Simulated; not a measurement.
# Mn4Ni2, a composed functional: a self-consistent calculation at fixed positions

Program: an electronic-structure code (development build), plane waves with its own PAW datasets. The cell is a known structure type with other elements put in, at an estimated volume. It was generated, and needn't be a real material.

## Input

Lengths are in Å, energies in eV and positions fractional. Keys for the starting density, mixing and convergence are left out.

```yaml
crystal:
  lattice:
    - [0.0, 3.38023917, 3.38023917]
    - [3.38023917, 0.0, 3.38023917]
    - [3.38023917, 3.38023917, 0.0]
  atoms:
    - { symbol: Mn, position: [0.625, 0.625, 0.625] }
    - { symbol: Mn, position: [0.125, 0.625, 0.625] }
    - { symbol: Mn, position: [0.625, 0.625, 0.125] }
    - { symbol: Mn, position: [0.625, 0.125, 0.625] }
    - { symbol: Ni, position: [0.0, 0.0, 0.0] }
    - { symbol: Ni, position: [0.25, 0.25, 0.25] }
kpoints:
  mp_grid: { grid: [5, 5, 5], shift: [0.0, 0.0, 0.0] }
magnetization:
  spin_polarized: false
scf:
  occupations: { method: fermi_dirac, width: 0.015 }
  lower_state_search: "off"
hamiltonian:
  pseudopotentials: { kind: paw }
  xc: { exchange: { rpw86: 0.13, b88: 0.87 }, correlation: lyp }
basis:
  ecutwfc: 420
```

## Result

- Free energy: -27333.0936 eV per cell, -4555.5156 eV per atom (its zero depends on the PAW datasets)
- Energy extrapolated to zero smearing: -27333.0896 eV per cell
- Valence electrons: 96
- k-points at the start of the run: 10
- Spin: not polarised

Electrons near each atom are the smooth valence density's integral over a sphere (radii in Å: Mn 1.40, Ni 1.38). The spheres may overlap, only waves up to 11 Å⁻¹ are summed, and the values aren't ionic charges.

| Atom | Electrons |
|---|---|
| Mn 1 | 14.94 |
| Mn 2 | 14.94 |
| Mn 3 | 14.94 |
| Mn 4 | 14.94 |
| Ni 5 | 17.46 |
| Ni 6 | 17.46 |

Long-wave Fourier components of the smooth valence density, as its integral over the cell times exp(-iG·r), in electrons:

| h k l | d, Å | Re | Im |
|---|---|---|---|
| 0 0 1 | 3.903 | -1.75 | 1.75 |
| 0 1 0 | 3.903 | -1.75 | 1.75 |
| 1 0 0 | 3.903 | -1.75 | 1.75 |
| 1 1 1 | 3.903 | -1.75 | -1.75 |
| 0 1 -1 | 2.390 | 24.0 | 0.00 |
| 1 0 -1 | 2.390 | 24.0 | 0.00 |
| 1 1 2 | 2.390 | 24.0 | 0.00 |
| 1 2 1 | 2.390 | 24.0 | 0.00 |
| 1 -1 0 | 2.390 | 24.0 | 0.00 |
| 2 1 1 | 2.390 | 24.0 | 0.00 |
| 0 1 2 | 2.038 | 21.3 | 21.3 |
| 0 2 1 | 2.038 | 21.3 | 21.3 |
| 1 0 2 | 2.038 | 21.3 | 21.3 |
| 1 -1 1 | 2.038 | 21.3 | -21.3 |

This state isn't known to be the ground state.
